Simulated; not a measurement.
# Lu2Ni4, HSE06: a self-consistent calculation at fixed positions

Program: an electronic-structure code (development build), plane waves with its own PAW datasets. The cell is strained, with displaced atoms. It was generated, and needn't be a real material.

## Input

Lengths are in Å, energies in eV and positions fractional. Keys for the starting density, mixing and convergence are left out.

```yaml
crystal:
  lattice:
    - [0.062262, 3.479521, 3.53239]
    - [3.433362, 0.056186, 3.538466]
    - [3.461193, 3.513428, 0.028355]
  atoms:
    - { symbol: Lu, position: [0.005693, 0.002895, 0.97298] }
    - { symbol: Lu, position: [0.256987, 0.236877, 0.243599] }
    - { symbol: Ni, position: [0.630098, 0.586717, 0.656909] }
    - { symbol: Ni, position: [0.153209, 0.610073, 0.647729] }
    - { symbol: Ni, position: [0.651476, 0.632493, 0.123392] }
    - { symbol: Ni, position: [0.603603, 0.112703, 0.633428] }
kpoints:
  mp_grid: { grid: [3, 3, 3], shift: [0, 0, 0] }
magnetization:
  spin_polarized: false
scf:
  occupations: { method: methfessel_paxton, width: 0.2749 }
hamiltonian:
  pseudopotentials: { kind: paw }
  xc: hse06
basis:
  ecutwfc: 420
```

## Result

The hybrid ran on the mesh above. Its free energy and density were then corrected to a 5×5×5 mesh, by adding the change that a PBE run showed between the two meshes.

- Free energy: -52816.8171 eV per cell, -8802.8029 eV per atom (its zero depends on the PAW datasets)
- Valence electrons: 122
- k-points at the start of the run: 14
- Spin: not polarised

Electrons near each atom are the smooth valence density's integral over a sphere (radii in Å: Lu 1.40, Ni 1.38). The spheres may overlap, only waves up to 11 Å⁻¹ are summed, and the values aren't ionic charges.

| Atom | Electrons |
|---|---|
| Lu 1 | 23.13 |
| Lu 2 | 23.10 |
| Ni 3 | 18.07 |
| Ni 4 | 18.11 |
| Ni 5 | 18.04 |
| Ni 6 | 18.05 |

Long-wave Fourier components of the smooth valence density, as its integral over the cell times exp(-iG·r), in electrons:

| h k l | d, Å | Re | Im |
|---|---|---|---|
| 1 1 1 | 4.061 | -5.97 | 4.03 |
| 0 0 1 | 4.018 | 3.39 | 9.35 |
| 0 1 0 | 3.973 | -2.20 | -0.97 |
| 1 0 0 | 3.964 | -3.93 | -0.07 |
| 1 1 0 | 3.521 | -1.96 | -1.46 |
| 1 0 1 | 3.467 | 4.54 | 2.09 |
| 0 1 1 | 3.415 | -0.02 | 0.54 |
| 2 1 1 | 2.478 | 29.8 | 5.99 |
| 1 1 2 | 2.466 | 29.0 | 7.63 |
| 1 2 1 | 2.464 | 30.1 | -6.69 |
| 0 1 -1 | 2.463 | 28.4 | 5.04 |
| 1 0 -1 | 2.439 | 29.3 | 2.56 |
| 1 -1 0 | 2.402 | 29.4 | -4.29 |
| 2 2 1 | 2.129 | 35.4 | -22.4 |

This state isn't known to be the ground state.
